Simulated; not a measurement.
# F8Sc2Li2, a composed functional: a self-consistent calculation at fixed positions

Program: an electronic-structure code (development build), plane waves with its own PAW datasets. The cell is strained, with displaced atoms. It was generated, and needn't be a real material.

## Input

Lengths are in Å, energies in eV and positions fractional. Keys for the starting density, mixing and convergence are left out.

```yaml
crystal:
  lattice:
    - [-0.057218, 4.897674, -0.053106]
    - [4.855892, -0.057218, 0.059934]
    - [2.338718, 2.473941, -4.848631]
  atoms:
    - { symbol: F, position: [0.144806, 0.33881, 0.906436] }
    - { symbol: F, position: [0.822384, 0.954115, 0.419626] }
    - { symbol: F, position: [0.484896, 0.761968, 0.896009] }
    - { symbol: F, position: [0.26089, 0.624034, 0.420117] }
    - { symbol: F, position: [0.862171, 0.669614, 0.087803] }
    - { symbol: F, position: [0.15553, 0.034086, 0.571484] }
    - { symbol: F, position: [0.50839, 0.228336, 0.089632] }
    - { symbol: F, position: [0.748874, 0.401285, 0.583719] }
    - { symbol: Sc, position: [0.865322, 0.609604, 0.762105] }
    - { symbol: Sc, position: [0.133819, 0.370362, 0.240547] }
    - { symbol: Li, position: [0.375053, 0.112183, 0.742324] }
    - { symbol: Li, position: [0.598328, 0.887217, 0.257987] }
kpoints:
  mp_grid: { grid: [4, 4, 4], shift: [0.5, 0.0, 0.5] }
magnetization:
  spin_polarized: false
scf:
  occupations: { method: fermi_dirac }
  lower_state_search: "off"
hamiltonian:
  pseudopotentials: { kind: paw }
  xc: { exchange: r2scan, correlation: pbesol }
basis:
  ecutwfc: 500
```

## Result

- Free energy: -11212.8314 eV per cell, -934.4026 eV per atom (its zero depends on the PAW datasets)
- Energy extrapolated to zero smearing: -11212.8314 eV per cell
- Valence electrons: 84
- k-points at the start of the run: 32
- Spin: not polarised

Electrons near each atom are the smooth valence density's integral over a sphere (radii in Å: F 0.96, Sc 1.40, Li 1.40). The spheres may overlap, only waves up to 11 Å⁻¹ are summed, and the values aren't ionic charges.

| Atom | Electrons |
|---|---|
| F 1 | 6.83 |
| F 2 | 6.82 |
| F 3 | 6.84 |
| F 4 | 6.84 |
| F 5 | 6.82 |
| F 6 | 6.84 |
| F 7 | 6.86 |
| F 8 | 6.84 |
| Sc 9 | 10.21 |
| Sc 10 | 10.04 |
| Li 11 | 4.12 |
| Li 12 | 4.89 |

Long-wave Fourier components of the smooth valence density, as its integral over the cell times exp(-iG·r), in electrons:

| h k l | d, Å | Re | Im |
|---|---|---|---|
| 0 0 1 | 4.850 | -0.41 | 0.47 |
| 1 0 1 | 4.409 | -12.3 | -0.19 |
| 0 1 0 | 4.384 | -10.7 | 0.78 |
| 1 0 0 | 4.333 | 8.33 | -0.21 |
| 0 1 1 | 4.299 | -11.4 | -2.86 |
| 1 -1 0 | 3.487 | 2.77 | -0.10 |
| 1 1 1 | 3.408 | -2.20 | 1.54 |
| 1 -1 1 | 2.877 | 12.5 | -0.70 |
| 1 1 0 | 2.791 | -16.1 | -1.07 |
| 1 -1 -1 | 2.788 | -10.8 | -0.01 |
| 1 1 2 | 2.785 | 12.4 | 1.62 |
| 1 0 2 | 2.725 | 5.52 | -0.91 |
| 0 1 -1 | 2.722 | -4.33 | 0.52 |
| 1 0 -1 | 2.672 | -4.28 | -0.39 |

This state isn't known to be the ground state.
